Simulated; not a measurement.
# Pb2V2O8, r2SCAN +U: a self-consistent calculation at fixed positions

Program: an electronic-structure code (development build), plane waves with its own PAW datasets. The cell is a known structure type with other elements put in, at an estimated volume. It was generated, and needn't be a real material.

## Input

Lengths are in Å, energies in eV and positions fractional. Keys for the starting density, mixing and convergence are left out.

```yaml
crystal:
  lattice:
    - [0.0, 5.401729, 0.0]
    - [5.401729, 0.0, 0.0]
    - [2.700865, 2.700865, -6.020404]
  atoms:
    - { symbol: Pb, position: [0.875, 0.625, 0.75] }
    - { symbol: Pb, position: [0.125, 0.375, 0.25] }
    - { symbol: V, position: [0.375, 0.125, 0.75] }
    - { symbol: V, position: [0.625, 0.875, 0.25] }
    - { symbol: O, position: [0.1573, 0.2791, 0.9122] }
    - { symbol: O, position: [0.7791, 0.9305, 0.4122] }
    - { symbol: O, position: [0.4305, 0.8087, 0.9122] }
    - { symbol: O, position: [0.3087, 0.6573, 0.4122] }
    - { symbol: O, position: [0.8427, 0.7209, 0.0878] }
    - { symbol: O, position: [0.2209, 0.0695, 0.5878] }
    - { symbol: O, position: [0.5695, 0.1913, 0.0878] }
    - { symbol: O, position: [0.6913, 0.3427, 0.5878] }
kpoints:
  mp_grid: { grid: [4, 4, 3], shift: [0.0, 0.0, 0.0] }
magnetization:
  spin_polarized: false
scf:
  occupations: { method: tetrahedron }
  lower_state_search: "off"
hamiltonian:
  pseudopotentials: { kind: paw }
  xc: r2scan
  hubbard:
    projectors: all-electron-ortho-atomic
    sites: [{ species: V, l: d, u_eff: 2.36 }]
basis:
  ecutwfc: 500
```

## Result

- Free energy: -34220.5011 eV per cell, -2851.7084 eV per atom (its zero depends on the PAW datasets)
- Valence electrons: 102
- k-points at the start of the run: 26
- Spin: not polarised

Electrons near each atom are the smooth valence density's integral over a sphere (radii in Å: Pb 1.40, V 1.40, O 0.95). The spheres may overlap, only waves up to 11 Å⁻¹ are summed, and the values aren't ionic charges.

| Atom | Electrons |
|---|---|
| Pb 1 | 11.62 |
| Pb 2 | 11.62 |
| V 3 | 14.00 |
| V 4 | 14.00 |
| O 5 | 5.63 |
| O 6 | 5.63 |
| O 7 | 5.63 |
| O 8 | 5.63 |
| O 9 | 5.63 |
| O 10 | 5.63 |
| O 11 | 5.63 |
| O 12 | 5.63 |

Eigenvalues of the Hubbard occupation matrices (for one spin):

- V 3 3d: 0.27 0.29 0.34 0.34 0.35
- V 4 3d: 0.27 0.29 0.34 0.34 0.35

Long-wave Fourier components of the smooth valence density, as its integral over the cell times exp(-iG·r), in electrons:

| h k l | d, Å | Re | Im |
|---|---|---|---|
| 0 1 0 | 4.928 | 5.77 | 0.00 |
| 0 1 1 | 4.928 | 5.77 | 0.00 |
| 1 0 0 | 4.928 | -5.77 | 0.00 |
| 1 0 1 | 4.928 | 5.77 | 0.00 |
| 1 1 0 | 3.225 | -33.9 | 0.00 |
| 1 1 2 | 3.225 | 33.9 | 0.00 |
| 1 -1 1 | 3.225 | 33.9 | 0.00 |
| 1 -1 -1 | 3.225 | -33.9 | 0.00 |
| 0 1 2 | 3.222 | -8.62 | 0.00 |
| 1 0 2 | 3.222 | 8.62 | 0.00 |
| 0 1 -1 | 3.222 | -8.62 | 0.00 |
| 1 0 -1 | 3.222 | -8.62 | 0.00 |
| 0 0 2 | 3.010 | -15.0 | 0.00 |
| 0 2 1 | 2.701 | 9.63 | 0.00 |

This state isn't known to be the ground state.
